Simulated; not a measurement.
# Tl2Ti2P2S10, a composed functional: a self-consistent calculation at fixed positions

Program: an electronic-structure code (development build), plane waves with its own PAW datasets. The cell is a slab in vacuum. It was generated, and needn't be a real material.

## Input

Lengths are in Å, energies in eV and positions fractional. Keys for the starting density, mixing and convergence are left out.

```yaml
crystal:
  lattice:
    - [9.007473, 0.0, 0.0]
    - [-0.826634, 6.170014, 0.0]
    - [0.0, 0.0, 19.585794]
  atoms:
    - { symbol: Tl, position: [0.383487, 0.204586, 0.242225] }
    - { symbol: Tl, position: [0.444737, 0.724276, 0.01983] }
    - { symbol: Ti, position: [0.865913, 0.456749, 0.227697] }
    - { symbol: Ti, position: [0.965468, 0.469761, 0.033345] }
    - { symbol: P, position: [0.150083, 0.679862, 0.16788] }
    - { symbol: P, position: [0.64143, 0.248596, 0.094695] }
    - { symbol: S, position: [0.072938, 0.344223, 0.151324] }
    - { symbol: S, position: [0.764711, 0.572529, 0.113895] }
    - { symbol: S, position: [0.928749, 0.227019, 0.32574] }
    - { symbol: S, position: [0.699945, 0.615346, 0.287887] }
    - { symbol: S, position: [0.02519, 0.810594, 0.23359] }
    - { symbol: S, position: [0.807878, 0.149855, 0.021832] }
    - { symbol: S, position: [0.691142, 0.081284, 0.187206] }
    - { symbol: S, position: [0.112117, 0.793378, 0.078341] }
    - { symbol: S, position: [0.368153, 0.735717, 0.191985] }
    - { symbol: S, position: [0.454545, 0.222514, 0.076016] }
kpoints:
  mp_grid: { grid: [2, 3, 1], shift: [0.5, 0.5, 0.0] }
magnetization:
  spin_polarized: false
scf:
  occupations: { method: gaussian, width: 0.0256 }
  lower_state_search: "off"
hamiltonian:
  pseudopotentials: { kind: paw }
  xc: { exchange: r2scan, correlation: pbe }
basis:
  ecutwfc: 500
```

## Result

- Free energy: -38503.1420 eV per cell, -2406.4464 eV per atom (its zero depends on the PAW datasets)
- Energy extrapolated to zero smearing: -38503.1362 eV per cell
- Valence electrons: 120
- k-points at the start of the run: 3
- Spin: not polarised

Electrons near each atom are the smooth valence density's integral over a sphere (radii in Å: Tl 1.40, Ti 1.40, P 1.39, S 1.32). The spheres may overlap, only waves up to 11 Å⁻¹ are summed, and the values aren't ionic charges.

| Atom | Electrons |
|---|---|
| Tl 1 | 11.11 |
| Tl 2 | 11.09 |
| Ti 3 | 10.89 |
| Ti 4 | 10.76 |
| P 5 | 5.92 |
| P 6 | 5.77 |
| S 7 | 5.43 |
| S 8 | 5.39 |
| S 9 | 5.02 |
| S 10 | 5.19 |
| S 11 | 5.56 |
| S 12 | 5.42 |
| S 13 | 5.30 |
| S 14 | 5.66 |
| S 15 | 5.45 |
| S 16 | 5.87 |

Long-wave Fourier components of the smooth valence density, as its integral over the cell times exp(-iG·r), in electrons:

| h k l | d, Å | Re | Im |
|---|---|---|---|
| 0 0 1 | 19.586 | 57.6 | -78.4 |
| 0 0 2 | 9.793 | -12.8 | -43.1 |
| 1 0 0 | 8.928 | 7.33 | 9.74 |
| 1 0 1 | 8.124 | 6.10 | -5.46 |
| 1 0 -1 | 8.124 | -6.56 | 8.62 |
| 1 0 2 | 6.598 | -5.73 | -2.24 |
| 1 0 -2 | 6.598 | -2.38 | 0.36 |
| 0 0 3 | 6.529 | 3.88 | 2.12 |
| 0 1 0 | 6.170 | -19.5 | -5.37 |
| 0 1 1 | 5.885 | -18.9 | 15.9 |
| 0 1 -1 | 5.885 | -3.25 | -7.54 |
| 1 -1 0 | 5.424 | -27.9 | -8.20 |
| 1 0 3 | 5.270 | -0.72 | 4.57 |
| 1 0 -3 | 5.270 | -1.53 | 7.27 |

This state isn't known to be the ground state.
